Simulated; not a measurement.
# Ni4Sb4Se4, PBE: a self-consistent calculation at fixed positions

Program: an electronic-structure code (development build), plane waves with its own PAW datasets. The cell matches entry 9012261 of the Crystallography Open Database, at 0.981 times its volume per atom.

## Input

Lengths are in Å, energies in eV and positions fractional. Keys for the starting density, mixing and convergence are left out.

```yaml
crystal:
  lattice:
    - [6.047199, 0.0, 0.0]
    - [0.0, 6.047199, 0.0]
    - [0.0, 0.0, 6.047199]
  atoms:
    - { symbol: Ni, position: [0.9871, 0.9871, 0.9871] }
    - { symbol: Ni, position: [0.5129, 0.0129, 0.4871] }
    - { symbol: Ni, position: [0.4871, 0.5129, 0.0129] }
    - { symbol: Ni, position: [0.0129, 0.4871, 0.5129] }
    - { symbol: Sb, position: [0.6278, 0.6278, 0.6278] }
    - { symbol: Sb, position: [0.8722, 0.3722, 0.1278] }
    - { symbol: Sb, position: [0.1278, 0.8722, 0.3722] }
    - { symbol: Sb, position: [0.3722, 0.1278, 0.8722] }
    - { symbol: Se, position: [0.3784, 0.3784, 0.3784] }
    - { symbol: Se, position: [0.1216, 0.6216, 0.8784] }
    - { symbol: Se, position: [0.8784, 0.1216, 0.6216] }
    - { symbol: Se, position: [0.6216, 0.8784, 0.1216] }
kpoints:
  mp_grid: { grid: [3, 3, 3], shift: [0.5, 0.5, 0.5] }
magnetization:
  spin_polarized: false
scf:
  occupations: { method: fermi_dirac }
  lower_state_search: "off"
hamiltonian:
  pseudopotentials: { kind: paw }
  xc: pbe
basis:
  ecutwfc: 420
```

## Result

- Free energy: -71176.5630 eV per cell, -5931.3803 eV per atom (its zero depends on the PAW datasets)
- Energy extrapolated to zero smearing: -71176.4407 eV per cell
- Valence electrons: 196
- k-points at the start of the run: 4
- Spin: not polarised

Electrons near each atom are the smooth valence density's integral over a sphere (radii in Å: Ni 1.38, Sb 1.40, Se 1.40). The spheres may overlap, only waves up to 11 Å⁻¹ are summed, and the values aren't ionic charges.

| Atom | Electrons |
|---|---|
| Ni 1 | 17.87 |
| Ni 2 | 17.87 |
| Ni 3 | 17.87 |
| Ni 4 | 17.87 |
| Sb 5 | 13.17 |
| Sb 6 | 13.17 |
| Sb 7 | 13.17 |
| Sb 8 | 13.17 |
| Se 9 | 15.16 |
| Se 10 | 15.16 |
| Se 11 | 15.16 |
| Se 12 | 15.16 |

Long-wave Fourier components of the smooth valence density, as its integral over the cell times exp(-iG·r), in electrons:

| h k l | d, Å | Re | Im |
|---|---|---|---|
| 0 1 1 | 4.276 | 0.00 | 8.54 |
| 0 1 -1 | 4.276 | 0.00 | 8.54 |
| 1 0 1 | 4.276 | 0.00 | 8.54 |
| 1 0 -1 | 4.276 | 0.00 | -8.54 |
| 1 1 0 | 4.276 | 0.00 | 8.54 |
| 1 -1 0 | 4.276 | 0.00 | 8.54 |
| 1 1 1 | 3.491 | 26.6 | 0.93 |
| 1 1 -1 | 3.491 | 26.6 | -0.93 |
| 1 -1 1 | 3.491 | 26.6 | -0.93 |
| 1 -1 -1 | 3.491 | 26.6 | 0.93 |
| 0 0 2 | 3.024 | 54.7 | 0.00 |
| 0 2 0 | 3.024 | 54.7 | 0.00 |
| 2 0 0 | 3.024 | 54.7 | 0.00 |
| 0 1 2 | 2.704 | 0.00 | 1.37 |

This state isn't known to be the ground state.
